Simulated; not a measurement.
# Ni2La3N3B2, a composed functional: a self-consistent calculation at fixed positions

Program: an electronic-structure code (development build), plane waves with its own PAW datasets. The cell matches entry 1510743 of the Crystallography Open Database, at 1.044 times its volume per atom.

## Input

Lengths are in Å, energies in eV and positions fractional. Keys for the starting density, mixing and convergence are left out.

```yaml
crystal:
  lattice:
    - [-1.89220659, 1.89220659, 10.48576682]
    - [1.89220659, -1.89220659, 10.48576682]
    - [1.89220659, 1.89220659, -10.48576682]
  atoms:
    - { symbol: Ni, position: [0.25, 0.75, 0.5] }
    - { symbol: Ni, position: [0.75, 0.25, 0.5] }
    - { symbol: La, position: [0.628, 0.628, 0.0] }
    - { symbol: La, position: [0.372, 0.372, 0.0] }
    - { symbol: "N", position: [0.133, 0.133, 0.0] }
    - { symbol: "N", position: [0.867, 0.867, 0.0] }
    - { symbol: "N", position: [0.5, 0.5, 0.0] }
    - { symbol: La, position: [0.0, 0.0, 0.0] }
    - { symbol: B, position: [0.221, 0.221, 0.0] }
    - { symbol: B, position: [0.779, 0.779, 0.0] }
kpoints:
  mp_grid: { grid: [5, 5, 7], shift: [0.5, 0.5, 0.5] }
magnetization:
  spin_polarized: false
scf:
  occupations: { method: fermi_dirac, width: 0.02 }
  lower_state_search: "off"
hamiltonian:
  pseudopotentials: { kind: paw }
  xc: { exchange: rpw86, correlation: lyp }
basis:
  ecutwfc: 420
```

## Result

- Free energy: -32131.1013 eV per cell, -3213.1101 eV per atom (its zero depends on the PAW datasets)
- Energy extrapolated to zero smearing: -32131.0991 eV per cell
- Valence electrons: 90
- k-points at the start of the run: 54
- Spin: not polarised

Electrons near each atom are the smooth valence density's integral over a sphere (radii in Å: Ni 1.38, La 1.40, N 1.02, B 1.15). The spheres may overlap, only waves up to 11 Å⁻¹ are summed, and the values aren't ionic charges.

| Atom | Electrons |
|---|---|
| Ni 1 | 18.39 |
| Ni 2 | 18.39 |
| La 3 | 8.27 |
| La 4 | 8.27 |
| N 5 | 4.76 |
| N 6 | 4.76 |
| N 7 | 4.77 |
| La 8 | 8.21 |
| B 9 | 3.10 |
| B 10 | 3.10 |

Long-wave Fourier components of the smooth valence density, as its integral over the cell times exp(-iG·r), in electrons:

| h k l | d, Å | Re | Im |
|---|---|---|---|
| 1 1 -1 | 10.486 | -27.2 | 0.00 |
| 2 2 -2 | 5.243 | 24.3 | 0.00 |
| 1 0 -1 | 3.724 | -0.17 | 0.00 |
| 0 1 0 | 3.724 | -0.17 | 0.00 |
| 0 1 -1 | 3.724 | -0.17 | 0.00 |
| 1 0 0 | 3.724 | -0.17 | 0.00 |
| 3 3 -3 | 3.495 | -18.3 | 0.00 |
| 1 2 -2 | 3.328 | 0.25 | 0.00 |
| 1 2 -1 | 3.328 | 0.25 | 0.00 |
| 2 1 -2 | 3.328 | 0.25 | 0.00 |
| 2 1 -1 | 3.328 | 0.25 | 0.00 |
| 3 2 -3 | 2.810 | 3.25 | 0.00 |
| 2 3 -3 | 2.810 | 3.25 | 0.00 |
| 3 2 -2 | 2.810 | 3.25 | 0.00 |

This state isn't known to be the ground state.
